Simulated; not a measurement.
# ThAu2In, a composed functional: a self-consistent calculation at fixed positions

Program: an electronic-structure code (development build), plane waves with its own PAW datasets. The cell is strained, with displaced atoms. It was generated, and needn't be a real material.

## Input

Lengths are in Å, energies in eV and positions fractional. Keys for the starting density, mixing and convergence are left out.

```yaml
crystal:
  lattice:
    - [-0.050362, 3.482038, 3.519479]
    - [3.531039, -0.019672, 3.488789]
    - [3.579052, 3.49936, -0.067685]
  atoms:
    - { symbol: Th, position: [0.535998, 0.4834, 0.48478] }
    - { symbol: Au, position: [0.247674, 0.234352, 0.261561] }
    - { symbol: Au, position: [0.781181, 0.758358, 0.717747] }
    - { symbol: In, position: [0.006076, 0.988853, 0.995299] }
kpoints:
  mp_grid: { grid: [5, 5, 4], shift: [0.0, 0.0, 0.0] }
magnetization:
  spin_polarized: false
scf:
  occupations: { method: fermi_dirac }
  lower_state_search: "off"
hamiltonian:
  pseudopotentials: { kind: paw }
  xc: { exchange: r2scan, correlation: pbe }
basis:
  ecutwfc: 500
```

## Result

- Free energy: -45179.8592 eV per cell, -11294.9648 eV per atom (its zero depends on the PAW datasets)
- Energy extrapolated to zero smearing: -45179.8332 eV per cell
- Valence electrons: 63
- k-points at the start of the run: 51
- Spin: not polarised

Electrons near each atom are the smooth valence density's integral over a sphere (radii in Å: Th 1.40, Au 1.40, In 1.40). The spheres may overlap, only waves up to 11 Å⁻¹ are summed, and the values aren't ionic charges.

| Atom | Electrons |
|---|---|
| Th 1 | 8.54 |
| Au 2 | 17.99 |
| Au 3 | 17.99 |
| In 4 | 11.47 |

Long-wave Fourier components of the smooth valence density, as its integral over the cell times exp(-iG·r), in electrons:

| h k l | d, Å | Re | Im |
|---|---|---|---|
| 0 0 1 | 4.137 | -0.75 | -0.58 |
| 1 0 0 | 4.110 | 6.44 | 0.78 |
| 0 1 0 | 4.064 | 5.46 | 0.06 |
| 1 1 1 | 4.034 | 2.03 | 0.74 |
| 0 1 1 | 3.579 | -13.1 | -0.45 |
| 1 1 0 | 3.537 | -12.6 | 1.43 |
| 1 0 1 | 3.500 | -13.0 | -0.06 |
| 1 0 -1 | 2.551 | 27.9 | -4.22 |
| 1 -1 0 | 2.504 | 27.8 | -3.64 |
| 1 1 2 | 2.501 | 28.0 | 1.94 |
| 0 1 -1 | 2.501 | 27.7 | -0.53 |
| 1 2 1 | 2.482 | 27.6 | 1.38 |
| 2 1 1 | 2.475 | 27.3 | -2.19 |
| 0 1 2 | 2.170 | 6.99 | 0.72 |

This state isn't known to be the ground state.
